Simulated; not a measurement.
# K4Pb2Cd2, HSE06: a self-consistent calculation at fixed positions

Program: an electronic-structure code (development build), plane waves with its own PAW datasets. The cell is strained, with displaced atoms. It was generated, and needn't be a real material.

## Input

Lengths are in Å, energies in eV and positions fractional. Keys for the starting density, mixing and convergence are left out.

```yaml
crystal:
  lattice:
    - [-6.597475, -0.001179, -0.001164]
    - [0.000202, -4.389021, 5.586178]
    - [0.001773, 4.391584, 5.58819]
  atoms:
    - { symbol: K, position: [0.743538, 0.318854, 0.019945] }
    - { symbol: K, position: [0.252042, 0.025762, 0.347938] }
    - { symbol: K, position: [0.739402, 0.96744, 0.647687] }
    - { symbol: K, position: [0.266473, 0.667351, 0.01427] }
    - { symbol: Pb, position: [0.775657, 0.761525, 0.236964] }
    - { symbol: Pb, position: [0.23664, 0.207271, 0.769432] }
    - { symbol: Cd, position: [0.983841, 0.479479, 0.498271] }
    - { symbol: Cd, position: [0.499788, 0.464174, 0.520648] }
kpoints:
  mp_grid: { grid: [2, 2, 2], shift: [0, 0, 0] }
magnetization:
  spin_polarized: false
scf:
  occupations: { method: fermi_dirac }
hamiltonian:
  pseudopotentials: { kind: paw }
  xc: hse06
basis:
  ecutwfc: 420
```

## Result

The hybrid ran on the mesh above. Its free energy and density were then corrected to a 3×3×3 mesh, by adding the change that a PBE run showed between the two meshes.

- Free energy: -46492.3820 eV per cell, -5811.5478 eV per atom (its zero depends on the PAW datasets)
- Valence electrons: 104
- k-points at the start of the run: 8
- Spin: not polarised

Electrons near each atom are the smooth valence density's integral over a sphere (radii in Å: K 1.40, Pb 1.40, Cd 1.40). The spheres may overlap, only waves up to 11 Å⁻¹ are summed, and the values aren't ionic charges.

| Atom | Electrons |
|---|---|
| K 1 | 7.82 |
| K 2 | 7.82 |
| K 3 | 7.82 |
| K 4 | 7.82 |
| Pb 5 | 12.07 |
| Pb 6 | 12.08 |
| Cd 7 | 18.72 |
| Cd 8 | 18.68 |

Long-wave Fourier components of the smooth valence density, as its integral over the cell times exp(-iG·r), in electrons:

| h k l | d, Å | Re | Im |
|---|---|---|---|
| 0 0 1 | 6.906 | -27.7 | 0.35 |
| 0 1 0 | 6.903 | -23.8 | -6.00 |
| 1 0 0 | 6.598 | 1.20 | 1.72 |
| 0 1 1 | 5.587 | 40.6 | 6.01 |
| 1 0 -1 | 4.771 | -11.2 | 1.11 |
| 1 1 0 | 4.769 | -11.3 | -1.30 |
| 1 -1 0 | 4.769 | 11.4 | -5.35 |
| 1 0 1 | 4.769 | 10.2 | -5.65 |
| 0 1 -1 | 4.390 | 0.34 | 4.33 |
| 1 -1 -1 | 4.264 | -0.53 | 0.34 |
| 1 1 1 | 4.263 | 6.61 | 0.80 |
| 1 1 -1 | 3.656 | 15.3 | -0.88 |
| 1 -1 1 | 3.654 | -16.8 | 6.24 |
| 0 0 2 | 3.453 | 19.6 | -5.27 |

This state isn't known to be the ground state.
